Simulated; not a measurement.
# Ce2Au4, a composed functional: a self-consistent calculation at fixed positions

Program: an electronic-structure code (development build), plane waves with its own PAW datasets. The cell is a known structure type with other elements put in, at an estimated volume. It was generated, and needn't be a real material.

## Input

Lengths are in Å, energies in eV and positions fractional. Keys for the starting density, mixing and convergence are left out.

```yaml
crystal:
  lattice:
    - [0.0, 3.942183, 3.942183]
    - [3.942183, 0.0, 3.942183]
    - [3.942183, 3.942183, 0.0]
  atoms:
    - { symbol: Ce, position: [0.0, 0.0, 0.0] }
    - { symbol: Ce, position: [0.25, 0.25, 0.25] }
    - { symbol: Au, position: [0.625, 0.625, 0.625] }
    - { symbol: Au, position: [0.125, 0.625, 0.625] }
    - { symbol: Au, position: [0.625, 0.625, 0.125] }
    - { symbol: Au, position: [0.625, 0.125, 0.625] }
kpoints:
  mp_grid: { grid: [4, 4, 4], shift: [0.0, 0.0, 0.0] }
magnetization:
  spin_polarized: false
scf:
  occupations: { method: fermi_dirac }
  lower_state_search: "off"
hamiltonian:
  pseudopotentials: { kind: paw }
  xc: { exchange: { slater: 0.67, pbe: 0.33 }, correlation: pbe }
basis:
  ecutwfc: 420
```

## Result

- Free energy: -64414.1492 eV per cell, -10735.6915 eV per atom (its zero depends on the PAW datasets)
- Energy extrapolated to zero smearing: -64413.9118 eV per cell
- Valence electrons: 100
- k-points at the start of the run: 8
- Spin: not polarised

Electrons near each atom are the smooth valence density's integral over a sphere (radii in Å: Ce 1.40, Au 1.40). The spheres may overlap, only waves up to 11 Å⁻¹ are summed, and the values aren't ionic charges.

| Atom | Electrons |
|---|---|
| Ce 1 | 9.35 |
| Ce 2 | 9.35 |
| Au 3 | 17.96 |
| Au 4 | 17.96 |
| Au 5 | 17.96 |
| Au 6 | 17.96 |

Long-wave Fourier components of the smooth valence density, as its integral over the cell times exp(-iG·r), in electrons:

| h k l | d, Å | Re | Im |
|---|---|---|---|
| 0 1 0 | 4.552 | -13.9 | 13.9 |
| 1 0 0 | 4.552 | -13.9 | 13.9 |
| 1 1 1 | 4.552 | -13.9 | -13.9 |
| 0 0 1 | 4.552 | -13.9 | 13.9 |
| 1 1 2 | 2.788 | 7.83 | 0.00 |
| 1 2 1 | 2.788 | 7.83 | 0.00 |
| 1 -1 0 | 2.788 | 7.83 | 0.00 |
| 2 1 1 | 2.788 | 7.83 | 0.00 |
| 0 1 -1 | 2.788 | 7.83 | 0.00 |
| 1 0 -1 | 2.788 | 7.83 | 0.00 |
| 1 2 2 | 2.377 | 15.6 | -15.6 |
| 2 1 2 | 2.377 | 15.6 | -15.6 |
| 2 2 1 | 2.377 | 15.6 | -15.6 |
| 0 1 2 | 2.377 | 15.6 | 15.6 |

This state isn't known to be the ground state.
